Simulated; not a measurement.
# Ni2Se2Tl, r2SCAN: a self-consistent calculation at fixed positions

Program: an electronic-structure code (development build), plane waves with its own PAW datasets. The cell is a known structure type with other elements put in, at an estimated volume. It was generated, and needn't be a real material.

## Input

Lengths are in Å, energies in eV and positions fractional. Keys for the starting density, mixing and convergence are left out.

```yaml
crystal:
  lattice:
    - [0.0, 3.950683, 0.0]
    - [3.950683, 0.0, 0.0]
    - [1.975342, 1.975342, -6.652193]
  atoms:
    - { symbol: Ni, position: [0.75, 0.25, 0.5] }
    - { symbol: Ni, position: [0.25, 0.75, 0.5] }
    - { symbol: Se, position: [0.36, 0.36, 0.28] }
    - { symbol: Se, position: [0.64, 0.64, 0.72] }
    - { symbol: Tl, position: [0.0, 0.0, 0.0] }
kpoints:
  mp_grid: { grid: [5, 5, 3], shift: [0.5, 0.5, 0.5] }
magnetization:
  spin_polarized: false
scf:
  occupations: { method: fermi_dirac }
  lower_state_search: "off"
hamiltonian:
  pseudopotentials: { kind: paw }
  xc: r2scan
basis:
  ecutwfc: 500
```

## Result

- Free energy: -34106.6750 eV per cell, -6821.3350 eV per atom (its zero depends on the PAW datasets)
- Energy extrapolated to zero smearing: -34106.5705 eV per cell
- Valence electrons: 81
- k-points at the start of the run: 24
- Spin: not polarised

Electrons near each atom are the smooth valence density's integral over a sphere (radii in Å: Ni 1.38, Se 1.40, Tl 1.40). The spheres may overlap, only waves up to 11 Å⁻¹ are summed, and the values aren't ionic charges.

| Atom | Electrons |
|---|---|
| Ni 1 | 17.52 |
| Ni 2 | 17.52 |
| Se 3 | 15.08 |
| Se 4 | 15.08 |
| Tl 5 | 11.19 |

Long-wave Fourier components of the smooth valence density, as the integral over the cell of the density times exp(-iG·r), in electrons:

| h k l | d, Å | Re | Im |
|---|---|---|---|
| 0 0 1 | 6.652 | -28.0 | 0.00 |
| 0 1 0 | 3.787 | -7.27 | 0.00 |
| 0 1 1 | 3.787 | -7.27 | 0.00 |
| 1 0 0 | 3.787 | -7.27 | 0.00 |
| 1 0 1 | 3.787 | -7.27 | 0.00 |
| 0 0 2 | 3.326 | 14.6 | 0.00 |
| 0 1 2 | 2.950 | 25.6 | 0.00 |
| 0 1 -1 | 2.950 | 25.6 | 0.00 |
| 1 0 2 | 2.950 | 25.6 | 0.00 |
| 1 0 -1 | 2.950 | 25.6 | 0.00 |
| 1 1 1 | 2.794 | 0.86 | 0.00 |
| 1 -1 0 | 2.794 | 0.86 | 0.00 |
| 1 1 0 | 2.576 | 27.3 | 0.00 |
| 1 -1 1 | 2.576 | 27.3 | 0.00 |

This state isn't known to be the ground state. Spin polarisation was switched off, and a magnetic state may lie much lower.
